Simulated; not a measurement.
# Cd6Se6, r2SCAN: a self-consistent calculation at fixed positions

Program: an electronic-structure code (development build), plane waves with its own PAW datasets. The cell is a slab in vacuum. It was generated, and needn't be a real material.

## Input

Lengths are in Å, energies in eV and positions fractional. Keys for the starting density, mixing and convergence are left out.

```yaml
crystal:
  lattice:
    - [4.271191, 0.0, 0.0]
    - [2.150868, 7.902429, 0.0]
    - [0.0, 0.0, 25.26715325]
  atoms:
    - { symbol: Cd, position: [0.534892, 0.908421, 0.35947068] }
    - { symbol: Cd, position: [0.120236, 0.701774, 0.48604811] }
    - { symbol: Cd, position: [0.768382, 0.441163, 0.61839362] }
    - { symbol: Cd, position: [0.22475, 0.447415, 0.33640513] }
    - { symbol: Cd, position: [0.839526, 0.22084, 0.4652892] }
    - { symbol: Cd, position: [0.463384, 0.038772, 0.58497974] }
    - { symbol: Se, position: [0.336311, 0.222477, 0.4160596] }
    - { symbol: Se, position: [0.956935, 0.995505, 0.53630805] }
    - { symbol: Se, position: [0.597121, 0.781665, 0.66359487] }
    - { symbol: Se, position: [0.099137, 0.738482, 0.38290442] }
    - { symbol: Se, position: [0.68383, 0.512269, 0.5163845] }
    - { symbol: Se, position: [0.263237, 0.31482, 0.64466566] }
kpoints:
  mp_grid: { grid: [5, 3, 1], shift: [0.5, 0.0, 0.0] }
magnetization:
  spin_polarized: false
scf:
  occupations: { method: fermi_dirac }
  lower_state_search: "off"
hamiltonian:
  pseudopotentials: { kind: paw }
  xc: r2scan
efield:
  axis: 3
  dipole_correction: true
basis:
  ecutwfc: 500
```

## Result

- Free energy: -82479.8600 eV per cell, -6873.3217 eV per atom (its zero depends on the PAW datasets)
- Energy extrapolated to zero smearing: -82479.7592 eV per cell
- Valence electrons: 216
- k-points at the start of the run: 8
- Spin: not polarised

Electrons near each atom are the smooth valence density's integral over a sphere (radii in Å: Cd 1.40, Se 1.40). The spheres may overlap, only waves up to 11 Å⁻¹ are summed, and the values aren't ionic charges.

| Atom | Electrons |
|---|---|
| Cd 1 | 18.63 |
| Cd 2 | 18.70 |
| Cd 3 | 18.92 |
| Cd 4 | 18.64 |
| Cd 5 | 18.93 |
| Cd 6 | 18.80 |
| Se 7 | 15.17 |
| Se 8 | 15.27 |
| Se 9 | 14.68 |
| Se 10 | 15.15 |
| Se 11 | 15.09 |
| Se 12 | 15.26 |

Long-wave Fourier components of the smooth valence density, as its integral over the cell times exp(-iG·r), in electrons:

| h k l | d, Å | Re | Im |
|---|---|---|---|
| 0 0 1 | 25.267 | -169 | -2.01 |
| 0 0 2 | 12.634 | 62.3 | 1.51 |
| 0 0 3 | 8.422 | 26.3 | 1.12 |
| 0 1 0 | 7.902 | -5.06 | -5.07 |
| 0 1 1 | 7.542 | 7.28 | 6.15 |
| 0 1 -1 | 7.542 | -7.95 | 7.19 |
| 0 1 2 | 6.700 | -2.26 | -6.16 |
| 0 1 -2 | 6.700 | 22.1 | -10.9 |
| 0 0 4 | 6.317 | -46.1 | -2.96 |
| 0 1 3 | 5.763 | -2.55 | 3.34 |
| 0 1 -3 | 5.763 | -19.7 | 6.74 |
| 0 0 5 | 5.053 | 6.88 | 1.53 |
| 0 1 4 | 4.934 | 4.96 | -1.07 |
| 0 1 -4 | 4.934 | -7.57 | 12.0 |

This state isn't known to be the ground state.
